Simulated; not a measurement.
# TiAu3, PBE with spin-orbit coupling: a self-consistent calculation at fixed positions

Program: an electronic-structure code (development build), plane waves with its own PAW datasets. The cell is a known structure type with other elements put in, then strained and with its atoms displaced. It was generated, and needn't be a real material.

## Input

Lengths are in Å, energies in eV and positions fractional. Keys for the starting density, mixing and convergence are left out.

```yaml
crystal:
  lattice:
    - [4.173735, -0.068761, -0.019232]
    - [-0.068761, 4.142397, 0.030371]
    - [-0.019232, 0.030371, 4.09807]
  atoms:
    - { symbol: Ti, position: [0.001504, 0.974995, 0.036669] }
    - { symbol: Au, position: [0.976775, 0.503906, 0.551817] }
    - { symbol: Au, position: [0.491831, 0.027836, 0.512049] }
    - { symbol: Au, position: [0.469779, 0.528105, 0.996976] }
kpoints:
  mp_grid: { grid: [4, 4, 5], shift: [0.0, 0.0, 0.0] }
magnetization:
  noncollinear: true
  spin_orbit: true
scf:
  occupations: { method: fermi_dirac }
hamiltonian:
  pseudopotentials: { kind: paw_fr }
  xc: pbe
basis:
  ecutwfc: 420
```

## Result

- Free energy: -42060.6579 eV per cell, -10515.1645 eV per atom (its zero depends on the PAW datasets)
- Energy extrapolated to zero smearing: -42060.5582 eV per cell
- Valence electrons: 69
- k-points at the start of the run: 42
- Spin: spinor wavefunctions, with every site's spin moment under 0.01 μB

Electrons near each atom are the smooth valence density's integral over a sphere (radii in Å: Ti 1.40, Au 1.40). The spheres may overlap, only waves up to 11 Å⁻¹ are summed, and the values aren't ionic charges.

| Atom | Electrons |
|---|---|
| Ti 1 | 10.68 |
| Au 2 | 17.91 |
| Au 3 | 17.89 |
| Au 4 | 17.91 |

Long-wave Fourier components of the smooth valence density, as its integral over the cell times exp(-iG·r), in electrons:

| h k l | d, Å | Re | Im |
|---|---|---|---|
| 1 0 0 | 4.172 | -5.56 | -1.48 |
| 0 1 0 | 4.140 | -5.77 | 1.81 |
| 0 0 1 | 4.098 | -5.08 | 3.97 |
| 1 -1 0 | 2.988 | -4.87 | -1.61 |
| 1 0 -1 | 2.937 | -3.20 | -4.19 |
| 0 1 1 | 2.934 | -4.58 | 0.21 |
| 1 0 1 | 2.910 | -4.10 | -2.26 |
| 0 1 -1 | 2.892 | -5.06 | 9.35 |
| 1 1 0 | 2.892 | -4.21 | 1.21 |
| 1 -1 -1 | 2.434 | 31.9 | 10.8 |
| 1 -1 1 | 2.395 | 32.0 | 1.12 |
| 1 1 1 | 2.367 | 32.4 | -3.81 |
| 1 1 -1 | 2.358 | 31.4 | 5.54 |
| 2 0 0 | 2.086 | 26.7 | 5.63 |

A later search on this cell and these settings reached a state 7.7 meV per atom lower, so the state above isn't the ground state.
